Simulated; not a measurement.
# NiRh2Te4, PBE: a self-consistent calculation at fixed positions

Program: an electronic-structure code (development build), plane waves with its own PAW datasets. The cell is a known structure type with other elements put in, then strained and with its atoms displaced. It was generated, and needn't be a real material.

## Input

Lengths are in Å, energies in eV and positions fractional. Keys for the starting density, mixing and convergence are left out.

```yaml
crystal:
  lattice:
    - [-0.019726, 3.947108, 0.001124]
    - [6.749496, -0.03396, -0.114497]
    - [-3.058179, 1.98772, -5.76451]
  atoms:
    - { symbol: Ni, position: [0.992014, 0.006576, 6.8e-05] }
    - { symbol: Rh, position: [0.249555, 0.701201, 0.46764] }
    - { symbol: Rh, position: [0.726186, 0.28217, 0.528985] }
    - { symbol: Te, position: [0.33445, 0.986978, 0.285255] }
    - { symbol: Te, position: [0.648145, 0.000546, 0.721475] }
    - { symbol: Te, position: [0.868765, 0.446942, 0.232001] }
    - { symbol: Te, position: [0.124808, 0.546585, 0.769449] }
kpoints:
  mp_grid: { grid: [5, 3, 3], shift: [0.5, 0.0, 0.0] }
magnetization:
  spin_polarized: false
scf:
  occupations: { method: fermi_dirac }
  lower_state_search: "off"
hamiltonian:
  pseudopotentials: { kind: paw }
  xc: pbe
basis:
  ecutwfc: 420
```

## Result

- Free energy: -46567.3541 eV per cell, -6652.4792 eV per atom (its zero depends on the PAW datasets)
- Energy extrapolated to zero smearing: -46567.2970 eV per cell
- Valence electrons: 116
- k-points at the start of the run: 23
- Spin: not polarised

Electrons near each atom are the smooth valence density's integral over a sphere (radii in Å: Ni 1.38, Rh 1.40, Te 1.40). The spheres may overlap, only waves up to 11 Å⁻¹ are summed, and the values aren't ionic charges.

| Atom | Electrons |
|---|---|
| Ni 1 | 17.52 |
| Rh 2 | 16.42 |
| Rh 3 | 16.39 |
| Te 4 | 14.12 |
| Te 5 | 14.14 |
| Te 6 | 14.17 |
| Te 7 | 14.14 |

Long-wave Fourier components of the smooth valence density, as its integral over the cell times exp(-iG·r), in electrons:

| h k l | d, Å | Re | Im |
|---|---|---|---|
| 0 1 0 | 6.020 | 10.3 | -0.55 |
| 0 0 1 | 5.816 | -14.9 | -0.21 |
| 0 1 -1 | 5.651 | 17.0 | -0.85 |
| 1 0 0 | 3.738 | 16.1 | 0.25 |
| 1 0 1 | 3.737 | 13.8 | 0.24 |
| 0 1 1 | 3.471 | 12.8 | -0.15 |
| 1 -1 1 | 3.420 | 11.9 | 2.27 |
| 1 1 0 | 3.390 | 17.7 | 1.73 |
| 0 2 -1 | 3.366 | 20.7 | -0.12 |
| 0 1 -2 | 3.259 | 19.0 | -1.37 |
| 0 2 0 | 3.010 | 28.7 | -1.03 |
| 1 -1 0 | 2.997 | -34.1 | 0.59 |
| 1 1 1 | 2.977 | -37.2 | -4.28 |
| 0 0 2 | 2.908 | -1.61 | 1.28 |

This state isn't known to be the ground state.
